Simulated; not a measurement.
# Rb2I6Pt, PBE: a self-consistent calculation at fixed positions

Program: an electronic-structure code (development build), plane waves with its own PAW datasets. The cell is strained, with displaced atoms. It was generated, and needn't be a real material.

## Input

Lengths are in Å, energies in eV and positions fractional. Keys for the starting density, mixing and convergence are left out.

```yaml
crystal:
  lattice:
    - [-0.013692, 5.706809, 5.714021]
    - [5.667313, 0.009757, 5.690571]
    - [5.684141, 5.700188, -0.007071]
  atoms:
    - { symbol: Rb, position: [0.228724, 0.277705, 0.235741] }
    - { symbol: Rb, position: [0.748718, 0.773908, 0.730851] }
    - { symbol: I, position: [0.244546, 0.278349, 0.713316] }
    - { symbol: I, position: [0.737899, 0.763521, 0.250749] }
    - { symbol: I, position: [0.753514, 0.252695, 0.24107] }
    - { symbol: I, position: [0.23727, 0.772336, 0.758411] }
    - { symbol: I, position: [0.231942, 0.776571, 0.253218] }
    - { symbol: I, position: [0.756409, 0.238299, 0.763681] }
    - { symbol: Pt, position: [0.000271, 0.975966, 0.008479] }
kpoints:
  mp_grid: { grid: [3, 3, 3], shift: [0.5, 0.0, 0.0] }
magnetization:
  spin_polarized: false
scf:
  occupations: { method: fermi_dirac }
  lower_state_search: "off"
hamiltonian:
  pseudopotentials: { kind: paw }
  xc: pbe
basis:
  ecutwfc: 420
```

## Result

- Free energy: -64141.6069 eV per cell, -7126.8452 eV per atom (its zero depends on the PAW datasets)
- Energy extrapolated to zero smearing: -64141.5682 eV per cell
- Valence electrons: 138
- k-points at the start of the run: 14
- Spin: not polarised

Electrons near each atom are the smooth valence density's integral over a sphere (radii in Å: Rb 1.40, I 1.40, Pt 1.40). The spheres may overlap, only waves up to 11 Å⁻¹ are summed, and the values aren't ionic charges.

| Atom | Electrons |
|---|---|
| Rb 1 | 7.43 |
| Rb 2 | 7.43 |
| I 3 | 15.01 |
| I 4 | 15.05 |
| I 5 | 15.04 |
| I 6 | 15.11 |
| I 7 | 15.06 |
| I 8 | 15.05 |
| Pt 9 | 16.80 |

Long-wave Fourier components of the smooth valence density, as the integral over the cell of the density times exp(-iG·r), in electrons:

| h k l | d, Å | Re | Im |
|---|---|---|---|
| 1 0 0 | 6.594 | 20.2 | 0.14 |
| 0 0 1 | 6.583 | 14.9 | -1.29 |
| 1 1 1 | 6.572 | 18.6 | 1.43 |
| 0 1 0 | 6.558 | 19.7 | 2.20 |
| 1 1 0 | 5.706 | 30.4 | 4.05 |
| 1 0 1 | 5.699 | 30.3 | 2.90 |
| 0 1 1 | 5.683 | 30.3 | 1.11 |
| 2 1 1 | 4.038 | -0.63 | 0.11 |
| 1 0 -1 | 4.037 | -0.43 | 3.28 |
| 0 1 -1 | 4.026 | -0.06 | 3.61 |
| 1 1 2 | 4.025 | -1.00 | 9.59 |
| 1 -1 0 | 4.023 | -0.70 | 0.43 |
| 1 2 1 | 4.016 | -1.04 | 4.44 |
| 2 1 0 | 3.447 | 14.6 | 1.72 |

This state isn't known to be the ground state.
